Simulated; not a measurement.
# BiF2I2, PBE: a self-consistent calculation at fixed positions

Program: an electronic-structure code (development build), plane waves with its own PAW datasets. The system is an isolated atom, molecule or cluster in a periodic box.

## Input

Lengths are in Å, energies in eV and positions fractional. Keys for the starting density, mixing and convergence are left out.

```yaml
crystal:
  lattice:
    - [13.928039, 0.0, 0.0]
    - [0.0, 14.896832, 0.0]
    - [0.0, 0.0, 13.135408]
  atoms:
    - { symbol: Bi, position: [0.519391639, 0.520276724, 0.543202619] }
    - { symbol: F, position: [0.544860948, 0.524024474, 0.388760175] }
    - { symbol: F, position: [0.633363774, 0.54286022, 0.611239825] }
    - { symbol: I, position: [0.450262717, 0.342792597, 0.58964523] }
    - { symbol: I, position: [0.366636226, 0.657207403, 0.581078255] }
kpoints:
  mp_grid: { grid: [1, 1, 1], shift: [0.0, 0.0, 0.0] }
magnetization:
  spin_polarized: true
scf:
  occupations: { method: fermi_dirac }
hamiltonian:
  pseudopotentials: { kind: paw }
  xc: pbe
basis:
  ecutwfc: 420
```

## Result

- Free energy: -29037.9462 eV per cell, -5807.5892 eV per atom (its zero depends on the PAW datasets)
- Energy extrapolated to zero smearing: -29037.8911 eV per cell
- Valence electrons: 63
- k-points at the start of the run: 1
- Spin: collinear
- Total spin moment of the cell: about 0.7 μB

Electrons near each atom are the smooth valence density's integral over a sphere (radii in Å: Bi 1.40, F 0.96, I 1.40). The spheres may overlap, only waves up to 11 Å⁻¹ are summed, and the values aren't ionic charges. The spin moments are the program's own, from other spheres that don't overlap.

| Atom | Electrons | Spin moment, μB |
|---|---|---|
| Bi 1 | 13.04 | 0.02 |
| F 2 | 6.64 | 0.05 |
| F 3 | 6.76 | 0.04 |
| I 4 | 15.03 | 0.14 |
| I 5 | 15.00 | 0.19 |

Long-wave Fourier components of the smooth valence density, as its integral over the cell times exp(-iG·r), in electrons:

| h k l | d, Å | Re | Im |
|---|---|---|---|
| 0 1 0 | 14.897 | -46.2 | 4.74 |
| 1 0 0 | 13.928 | -52.3 | -8.49 |
| 0 0 1 | 13.135 | -52.6 | 20.5 |
| 1 1 0 | 10.174 | 43.0 | 0.66 |
| 1 -1 0 | 10.174 | 35.0 | 1.02 |
| 0 1 1 | 9.852 | 38.2 | -16.8 |
| 0 1 -1 | 9.852 | 39.0 | 8.27 |
| 1 0 1 | 9.556 | 49.7 | -8.02 |
| 1 0 -1 | 9.556 | 37.9 | 23.2 |
| 1 1 1 | 8.043 | -40.4 | 10.4 |
| 1 1 -1 | 8.043 | -32.4 | -11.8 |
| 1 -1 1 | 8.043 | -29.6 | 5.83 |
| 1 -1 -1 | 8.043 | -28.7 | -8.97 |
| 0 2 0 | 7.448 | 12.8 | -8.75 |

This state isn't known to be the ground state.
